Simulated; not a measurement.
# Sb10Si6, a composed functional: a self-consistent calculation at fixed positions

Program: an electronic-structure code (development build), plane waves with its own PAW datasets. The cell is a slab in vacuum. It was generated, and needn't be a real material.

## Input

Lengths are in Å, energies in eV and positions fractional. Keys for the starting density, mixing and convergence are left out.

```yaml
crystal:
  lattice:
    - [8.434108, 0.0, 0.0]
    - [3.662194, -6.569543, 0.0]
    - [0.0, 0.0, 17.969826]
  atoms:
    - { symbol: Sb, position: [0.07715, 0.15784, 0.335558] }
    - { symbol: Sb, position: [0.8693, 0.441933, 0.153136] }
    - { symbol: Sb, position: [0.962724, 0.832625, 0.191546] }
    - { symbol: Sb, position: [0.734243, 0.803422, 0.032196] }
    - { symbol: Sb, position: [0.630003, 0.396453, 0.280237] }
    - { symbol: Sb, position: [0.419432, 0.620727, 0.104295] }
    - { symbol: Sb, position: [0.330359, 0.138077, 0.044529] }
    - { symbol: Sb, position: [0.583818, 0.886316, 0.226525] }
    - { symbol: Sb, position: [0.989341, 0.996828, 0.02366] }
    - { symbol: Sb, position: [0.246086, 0.395166, 0.205199] }
    - { symbol: Si, position: [0.406866, 0.190936, 0.343233] }
    - { symbol: Si, position: [0.182234, 0.112218, 0.157036] }
    - { symbol: Si, position: [0.038604, 0.623949, 0.086848] }
    - { symbol: Si, position: [0.303279, 0.766445, 0.258059] }
    - { symbol: Si, position: [0.622406, 0.201711, 0.121274] }
    - { symbol: Si, position: [0.852819, 0.611253, 0.307178] }
kpoints:
  mp_grid: { grid: [3, 3, 1], shift: [0.5, 0.0, 0.0] }
magnetization:
  spin_polarized: false
scf:
  occupations: { method: gaussian, width: 0.1183 }
  lower_state_search: "off"
hamiltonian:
  pseudopotentials: { kind: paw }
  xc:
    exchange: { pbe: { weight: 1.0, kappa: 0.602, mu: 0.2076 } }
    correlation: { pbe: { weight: 1.0, beta: 0.0752 } }
basis:
  ecutwfc: 420
```

## Result

- Free energy: -68435.4484 eV per cell, -4277.2155 eV per atom (its zero depends on the PAW datasets)
- Energy extrapolated to zero smearing: -68435.4148 eV per cell
- Valence electrons: 174
- k-points at the start of the run: 5
- Spin: not polarised

Electrons near each atom are the smooth valence density's integral over a sphere (radii in Å: Sb 1.40, Si 1.40). The spheres may overlap, only waves up to 11 Å⁻¹ are summed, and the values aren't ionic charges.

| Atom | Electrons |
|---|---|
| Sb 1 | 12.90 |
| Sb 2 | 13.09 |
| Sb 3 | 13.18 |
| Sb 4 | 13.07 |
| Sb 5 | 12.91 |
| Sb 6 | 12.93 |
| Sb 7 | 13.06 |
| Sb 8 | 13.04 |
| Sb 9 | 12.90 |
| Sb 10 | 13.12 |
| Si 11 | 2.82 |
| Si 12 | 3.36 |
| Si 13 | 3.61 |
| Si 14 | 2.96 |
| Si 15 | 2.91 |
| Si 16 | 2.92 |

Long-wave Fourier components of the smooth valence density, as its integral over the cell times exp(-iG·r), in electrons:

| h k l | d, Å | Re | Im |
|---|---|---|---|
| 0 0 1 | 17.970 | 68.9 | -118 |
| 0 0 2 | 8.985 | -25.3 | -50.8 |
| 1 0 0 | 7.367 | 7.79 | 2.07 |
| 1 1 0 | 6.824 | -12.1 | -6.56 |
| 1 0 1 | 6.816 | 4.06 | 0.28 |
| 1 0 -1 | 6.816 | 1.62 | 4.54 |
| 0 1 0 | 6.569 | 7.14 | -0.58 |
| 1 1 1 | 6.379 | -15.0 | 14.6 |
| 1 1 -1 | 6.379 | -3.40 | 1.42 |
| 0 1 1 | 6.170 | 5.75 | 24.9 |
| 0 1 -1 | 6.170 | 14.5 | 8.45 |
| 0 0 3 | 5.990 | 7.29 | -3.20 |
| 1 0 2 | 5.697 | 5.03 | -1.39 |
| 1 0 -2 | 5.697 | 4.79 | -4.19 |

This state isn't known to be the ground state.
